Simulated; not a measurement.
# K4Os2Br12, PBE: a self-consistent calculation at fixed positions

Program: an electronic-structure code (development build), plane waves with its own PAW datasets. The cell is strained, with displaced atoms. It was generated, and needn't be a real material.

## Input

Lengths are in Å, energies in eV and positions fractional. Keys for the starting density, mixing and convergence are left out.

```yaml
crystal:
  lattice:
    - [-5.498708, 10.24804, 5.421419]
    - [5.345098, 0.115913, 5.035981]
    - [5.256853, 4.901013, 0.204158]
  atoms:
    - { symbol: K, position: [0.121094, 0.399548, 0.229408] }
    - { symbol: K, position: [0.61405, 0.877987, 0.22629] }
    - { symbol: K, position: [0.396341, 0.124154, 0.775295] }
    - { symbol: K, position: [0.882133, 0.621516, 0.743085] }
    - { symbol: Os, position: [0.015051, 0.999992, 0.997657] }
    - { symbol: Os, position: [0.503456, 0.506761, 0.998494] }
    - { symbol: Br, position: [0.368315, 0.625744, 0.257017] }
    - { symbol: Br, position: [0.867049, 0.110041, 0.24363] }
    - { symbol: Br, position: [0.127534, 0.891387, 0.235281] }
    - { symbol: Br, position: [0.610764, 0.362307, 0.246897] }
    - { symbol: Br, position: [0.131168, 0.875989, 0.730835] }
    - { symbol: Br, position: [0.620137, 0.363248, 0.777564] }
    - { symbol: Br, position: [0.388708, 0.633383, 0.747843] }
    - { symbol: Br, position: [0.880657, 0.10667, 0.760005] }
    - { symbol: Br, position: [0.115107, 0.380197, 0.754957] }
    - { symbol: Br, position: [0.618553, 0.85797, 0.758893] }
    - { symbol: Br, position: [0.382427, 0.135418, 0.248298] }
    - { symbol: Br, position: [0.871749, 0.632132, 0.243884] }
kpoints:
  mp_grid: { grid: [2, 3, 3], shift: [0.0, 0.0, 0.5] }
magnetization:
  spin_polarized: false
scf:
  occupations: { method: fermi_dirac }
  lower_state_search: "off"
hamiltonian:
  pseudopotentials: { kind: paw }
  xc: pbe
basis:
  ecutwfc: 420
```

## Result

- Free energy: -62332.4375 eV per cell, -3462.9132 eV per atom (its zero depends on the PAW datasets)
- Energy extrapolated to zero smearing: -62332.1500 eV per cell
- Valence electrons: 152
- k-points at the start of the run: 10
- Spin: not polarised

Electrons near each atom are the smooth valence density's integral over a sphere (radii in Å: K 1.40, Os 1.40, Br 1.40). The spheres may overlap, only waves up to 11 Å⁻¹ are summed, and the values aren't ionic charges.

| Atom | Electrons |
|---|---|
| K 1 | 7.79 |
| K 2 | 7.80 |
| K 3 | 7.80 |
| K 4 | 7.79 |
| Os 5 | 14.70 |
| Os 6 | 14.94 |
| Br 7 | 6.04 |
| Br 8 | 6.03 |
| Br 9 | 6.22 |
| Br 10 | 6.25 |
| Br 11 | 6.03 |
| Br 12 | 6.09 |
| Br 13 | 6.18 |
| Br 14 | 6.09 |
| Br 15 | 6.14 |
| Br 16 | 6.22 |
| Br 17 | 6.14 |
| Br 18 | 6.06 |

Long-wave Fourier components of the smooth valence density, as its integral over the cell times exp(-iG·r), in electrons:

| h k l | d, Å | Re | Im |
|---|---|---|---|
| 1 0 0 | 12.238 | -2.07 | -0.91 |
| 0 1 1 | 6.355 | 0.37 | -1.59 |
| 2 0 0 | 6.119 | 33.7 | -3.14 |
| 1 1 1 | 6.001 | 27.2 | -1.41 |
| 0 1 0 | 5.972 | 0.68 | 1.74 |
| 1 0 1 | 5.861 | -2.50 | 0.17 |
| 1 -1 0 | 5.800 | 24.8 | -1.07 |
| 0 0 1 | 5.671 | 31.5 | 0.24 |
| 1 -1 -1 | 5.337 | 18.7 | -0.48 |
| 1 1 0 | 5.018 | 18.0 | 0.55 |
| 2 0 1 | 4.970 | 19.0 | -1.33 |
| 2 1 1 | 4.761 | 0.82 | 0.32 |
| 2 -1 0 | 4.726 | 0.37 | 0.29 |
| 1 0 -1 | 4.641 | -0.69 | -0.50 |

This state isn't known to be the ground state.
